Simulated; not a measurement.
# Ag2Ba2Sb2, PBE: a self-consistent calculation at fixed positions

Program: an electronic-structure code (development build), plane waves with its own PAW datasets. The cell is a known structure type with other elements put in, at an estimated volume. It was generated, and needn't be a real material.

## Input

Lengths are in Å, energies in eV and positions fractional. Keys for the starting density, mixing and convergence are left out.

```yaml
crystal:
  lattice:
    - [4.755676, 0.0, 0.0]
    - [-2.377838, 4.11854, 0.0]
    - [0.0, 0.0, 9.316957]
  atoms:
    - { symbol: Ag, position: [0.0, 0.0, 0.0] }
    - { symbol: Ag, position: [0.0, 0.0, 0.5] }
    - { symbol: Ba, position: [0.3333, 0.6667, 0.25] }
    - { symbol: Ba, position: [0.6666, 0.3333, 0.75] }
    - { symbol: Sb, position: [0.3333, 0.6667, 0.75] }
    - { symbol: Sb, position: [0.6666, 0.3333, 0.25] }
kpoints:
  mp_grid: { grid: [5, 5, 2], shift: [0.0, 0.0, 0.5] }
magnetization:
  spin_polarized: false
scf:
  occupations: { method: fermi_dirac }
  lower_state_search: "off"
hamiltonian:
  pseudopotentials: { kind: paw }
  xc: pbe
basis:
  ecutwfc: 420
```

## Result

- Free energy: -40044.9330 eV per cell, -6674.1555 eV per atom (its zero depends on the PAW datasets)
- Energy extrapolated to zero smearing: -40044.8680 eV per cell
- Valence electrons: 88
- k-points at the start of the run: 9
- Spin: not polarised

Electrons near each atom are the smooth valence density's integral over a sphere (radii in Å: Ag 1.40, Ba 1.40, Sb 1.40). The spheres may overlap, only waves up to 11 Å⁻¹ are summed, and the values aren't ionic charges.

| Atom | Electrons |
|---|---|
| Ag 1 | 17.89 |
| Ag 2 | 17.89 |
| Ba 3 | 7.69 |
| Ba 4 | 7.69 |
| Sb 5 | 13.36 |
| Sb 6 | 13.36 |

Long-wave Fourier components of the smooth valence density, as its integral over the cell times exp(-iG·r), in electrons:

| h k l | d, Å | Re | Im |
|---|---|---|---|
| 0 0 2 | 4.659 | -4.32 | 0.00 |
| 0 1 0 | 4.119 | 13.9 | 0.00 |
| 1 0 0 | 4.119 | 13.9 | -0.01 |
| 1 -1 0 | 4.119 | 13.9 | -0.01 |
| 0 1 1 | 3.767 | -9.84 | 0.00 |
| 0 1 -1 | 3.767 | 9.84 | 0.00 |
| 1 0 1 | 3.767 | 9.84 | 0.00 |
| 1 0 -1 | 3.767 | -9.84 | 0.00 |
| 1 -1 1 | 3.767 | -9.84 | 0.00 |
| 1 -1 -1 | 3.767 | 9.84 | 0.00 |
| 0 1 2 | 3.086 | 38.5 | 0.00 |
| 0 1 -2 | 3.086 | 38.5 | 0.00 |
| 1 0 2 | 3.086 | 38.5 | 0.00 |
| 1 0 -2 | 3.086 | 38.5 | 0.00 |

This state isn't known to be the ground state.
